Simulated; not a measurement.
# TlKO6Li6, RPBE: a self-consistent calculation at fixed positions

Program: an electronic-structure code (development build), plane waves with its own PAW datasets. The cell is a known structure type with other elements put in, at an estimated volume, with no exact symmetry. It was generated, and needn't be a real material.

## Input

Lengths are in Å, energies in eV and positions fractional. Keys for the starting density, mixing and convergence are left out.

```yaml
crystal:
  lattice:
    - [4.14608976, 2.40130641, 2.40022725]
    - [-4.13344545, 2.40535376, 2.37429919]
    - [0.00982741, -4.79186157, 2.37247471]
  atoms:
    - { symbol: Tl, position: [0.995427, 0.999801, 0.003145] }
    - { symbol: K, position: [0.497944, 0.500194, 0.499833] }
    - { symbol: O, position: [0.275584, 0.914675, 0.279317] }
    - { symbol: O, position: [0.27148, 0.27245, 0.905527] }
    - { symbol: O, position: [0.906045, 0.276493, 0.277277] }
    - { symbol: O, position: [0.71819, 0.085272, 0.713218] }
    - { symbol: O, position: [0.086861, 0.716758, 0.721135] }
    - { symbol: O, position: [0.717249, 0.720315, 0.090617] }
    - { symbol: Li, position: [0.658361, 0.341313, 0.995563] }
    - { symbol: Li, position: [0.004204, 0.650351, 0.344173] }
    - { symbol: Li, position: [0.343815, 0.999301, 0.655216] }
    - { symbol: Li, position: [0.348619, 0.65033, 0.005121] }
    - { symbol: Li, position: [0.999951, 0.346438, 0.653958] }
    - { symbol: Li, position: [0.649899, 0.001856, 0.351082] }
kpoints:
  mp_grid: { grid: [4, 4, 4], shift: [0.5, 0.0, 0.5] }
magnetization:
  spin_polarized: false
scf:
  occupations: { method: fermi_dirac }
  lower_state_search: "off"
hamiltonian:
  pseudopotentials: { kind: paw }
  xc: rpbe
basis:
  ecutwfc: 420
```

## Result

- Free energy: -17652.1644 eV per cell, -1260.8689 eV per atom (its zero depends on the PAW datasets)
- Energy extrapolated to zero smearing: -17652.0919 eV per cell
- Valence electrons: 76
- k-points at the start of the run: 32
- Spin: not polarised

Electrons near each atom are the smooth valence density's integral over a sphere (radii in Å: Tl 1.40, K 1.40, O 0.95, Li 1.40). The spheres may overlap, only waves up to 11 Å⁻¹ are summed, and the values aren't ionic charges.

| Atom | Electrons |
|---|---|
| Tl 1 | 11.85 |
| K 2 | 7.88 |
| O 3 | 5.69 |
| O 4 | 5.68 |
| O 5 | 5.70 |
| O 6 | 5.69 |
| O 7 | 5.67 |
| O 8 | 5.68 |
| Li 9 | 3.95 |
| Li 10 | 3.98 |
| Li 11 | 4.04 |
| Li 12 | 3.99 |
| Li 13 | 4.08 |
| Li 14 | 4.13 |

Long-wave Fourier components of the smooth valence density, as its integral over the cell times exp(-iG·r), in electrons:

| h k l | d, Å | Re | Im |
|---|---|---|---|
| 1 0 0 | 5.082 | 7.83 | 0.25 |
| 0 0 1 | 5.060 | 7.35 | -0.11 |
| 0 1 0 | 5.056 | 7.98 | -0.18 |
| 0 1 -1 | 4.152 | 4.76 | 0.32 |
| 1 0 -1 | 4.149 | 5.05 | 0.20 |
| 1 -1 0 | 4.140 | 4.79 | 0.40 |
| 1 1 -1 | 3.219 | 13.4 | 0.31 |
| 1 -1 1 | 3.212 | 13.4 | 0.08 |
| 1 1 0 | 3.206 | 9.88 | -0.04 |
| 1 0 1 | 3.203 | 10.5 | 0.11 |
| 1 -1 -1 | 3.196 | 13.5 | 0.17 |
| 0 1 1 | 3.189 | 10.0 | -0.09 |
| 2 0 -1 | 2.543 | -12.4 | 0.04 |
| 2 0 0 | 2.541 | -0.84 | -0.32 |

This state isn't known to be the ground state.
